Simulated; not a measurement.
# La18Al18, r2SCAN: a self-consistent calculation at fixed positions

Program: an electronic-structure code (development build), plane waves with its own PAW datasets. The cell is a slab in vacuum. It was generated, and needn't be a real material.

## Input

Lengths are in Å, energies in eV and positions fractional. Keys for the starting density, mixing and convergence are left out.

```yaml
crystal:
  lattice:
    - [3.537498, 0.0, 0.0]
    - [-0.019809, 3.521833, 0.0]
    - [0.0, 0.0, 76.161917]
  atoms:
    - { symbol: La, position: [0.480121, 0.477204, 0.035298] }
    - { symbol: La, position: [0.493762, 0.498294, 0.080722] }
    - { symbol: La, position: [0.443653, 0.492886, 0.129843] }
    - { symbol: La, position: [0.41828, 0.526427, 0.175262] }
    - { symbol: La, position: [0.439321, 0.530606, 0.221107] }
    - { symbol: La, position: [0.457431, 0.507722, 0.266868] }
    - { symbol: La, position: [0.480838, 0.5224, 0.315054] }
    - { symbol: La, position: [0.456262, 0.487627, 0.36081] }
    - { symbol: La, position: [0.425604, 0.490548, 0.406762] }
    - { symbol: La, position: [0.468554, 0.528473, 0.452776] }
    - { symbol: La, position: [0.403606, 0.468105, 0.500646] }
    - { symbol: La, position: [0.428584, 0.534816, 0.54876] }
    - { symbol: La, position: [0.413771, 0.497399, 0.59343] }
    - { symbol: La, position: [0.364649, 0.498159, 0.640692] }
    - { symbol: La, position: [0.434756, 0.477351, 0.686418] }
    - { symbol: La, position: [0.380534, 0.491727, 0.734607] }
    - { symbol: La, position: [0.371593, 0.470998, 0.779533] }
    - { symbol: La, position: [0.332509, 0.506474, 0.824961] }
    - { symbol: Al, position: [0.975461, 0.032575, 0.01128] }
    - { symbol: Al, position: [0.96736, 0.009212, 0.058006] }
    - { symbol: Al, position: [0.970059, 0.983317, 0.10485] }
    - { symbol: Al, position: [0.969311, 0.046958, 0.149714] }
    - { symbol: Al, position: [0.943089, 0.992037, 0.198697] }
    - { symbol: Al, position: [0.971531, 0.96439, 0.244053] }
    - { symbol: Al, position: [0.991312, 0.007282, 0.289918] }
    - { symbol: Al, position: [0.936193, 0.981814, 0.337683] }
    - { symbol: Al, position: [0.001417, 0.966391, 0.384401] }
    - { symbol: Al, position: [0.967802, 0.011399, 0.429631] }
    - { symbol: Al, position: [0.87978, 0.99162, 0.476534] }
    - { symbol: Al, position: [0.925879, 0.984181, 0.524642] }
    - { symbol: Al, position: [0.91519, 0.998529, 0.571206] }
    - { symbol: Al, position: [0.885924, 0.999633, 0.618657] }
    - { symbol: Al, position: [0.900464, 0.953235, 0.66225] }
    - { symbol: Al, position: [0.880548, 0.96231, 0.710121] }
    - { symbol: Al, position: [0.852759, 0.965505, 0.758294] }
    - { symbol: Al, position: [0.854562, 0.983272, 0.803475] }
kpoints:
  mp_grid: { grid: [5, 5, 1], shift: [0.0, 0.5, 0.0] }
magnetization:
  spin_polarized: false
scf:
  occupations: { method: gaussian, width: 0.0501 }
  lower_state_search: "off"
hamiltonian:
  pseudopotentials: { kind: paw }
  xc: r2scan
basis:
  ecutwfc: 500
```

## Result

- Free energy: -122492.5418 eV per cell, -3402.5706 eV per atom (its zero depends on the PAW datasets)
- Energy extrapolated to zero smearing: -122492.5318 eV per cell
- Valence electrons: 252
- k-points at the start of the run: 13
- Spin: not polarised

Electrons near each atom are the smooth valence density's integral over a sphere (radii in Å: La 1.40, Al 1.40). The spheres may overlap, only waves up to 11 Å⁻¹ are summed, and the values aren't ionic charges.

| Atom | Electrons |
|---|---|
| La 1 | 8.43 |
| La 2 | 8.44 |
| La 3 | 8.49 |
| La 4 | 8.42 |
| La 5 | 8.48 |
| La 6 | 8.45 |
| La 7 | 8.43 |
| La 8 | 8.45 |
| La 9 | 8.48 |
| La 10 | 8.45 |
| La 11 | 8.41 |
| La 12 | 8.45 |
| La 13 | 8.43 |
| La 14 | 8.50 |
| La 15 | 8.42 |
| La 16 | 8.42 |
| La 17 | 8.48 |
| La 18 | 8.38 |
| Al 19 | 1.82 |
| Al 20 | 2.22 |
| Al 21 | 2.10 |
| Al 22 | 2.26 |
| Al 23 | 2.22 |
| Al 24 | 2.22 |
| Al 25 | 2.13 |
| Al 26 | 2.22 |
| Al 27 | 2.23 |
| Al 28 | 2.20 |
| Al 29 | 2.17 |
| Al 30 | 2.14 |
| Al 31 | 2.25 |
| Al 32 | 2.16 |
| Al 33 | 2.22 |
| Al 34 | 2.14 |
| Al 35 | 2.24 |
| Al 36 | 2.25 |

Long-wave Fourier components of the smooth valence density, as its integral over the cell times exp(-iG·r), in electrons:

| h k l | d, Å | Re | Im |
|---|---|---|---|
| 0 0 1 | 76.162 | -41.6 | -21.0 |
| 0 0 2 | 38.081 | -25.0 | -32.7 |
| 0 0 3 | 25.387 | -5.10 | -31.4 |
| 0 0 4 | 19.041 | 5.86 | -20.4 |
| 0 0 5 | 15.232 | 10.3 | -7.30 |
| 0 0 6 | 12.694 | 0.19 | -0.63 |
| 0 0 7 | 10.880 | -6.85 | -0.96 |
| 0 0 8 | 9.520 | -9.00 | -6.87 |
| 0 0 9 | 8.462 | -4.03 | -10.1 |
| 0 0 10 | 7.616 | -3.62 | -7.94 |
| 0 0 11 | 6.924 | 0.41 | -4.76 |
| 0 0 12 | 6.347 | 2.72 | 2.03 |
| 0 0 13 | 5.859 | -4.23 | 2.16 |
| 0 0 14 | 5.440 | -4.82 | 0.14 |

This state isn't known to be the ground state.
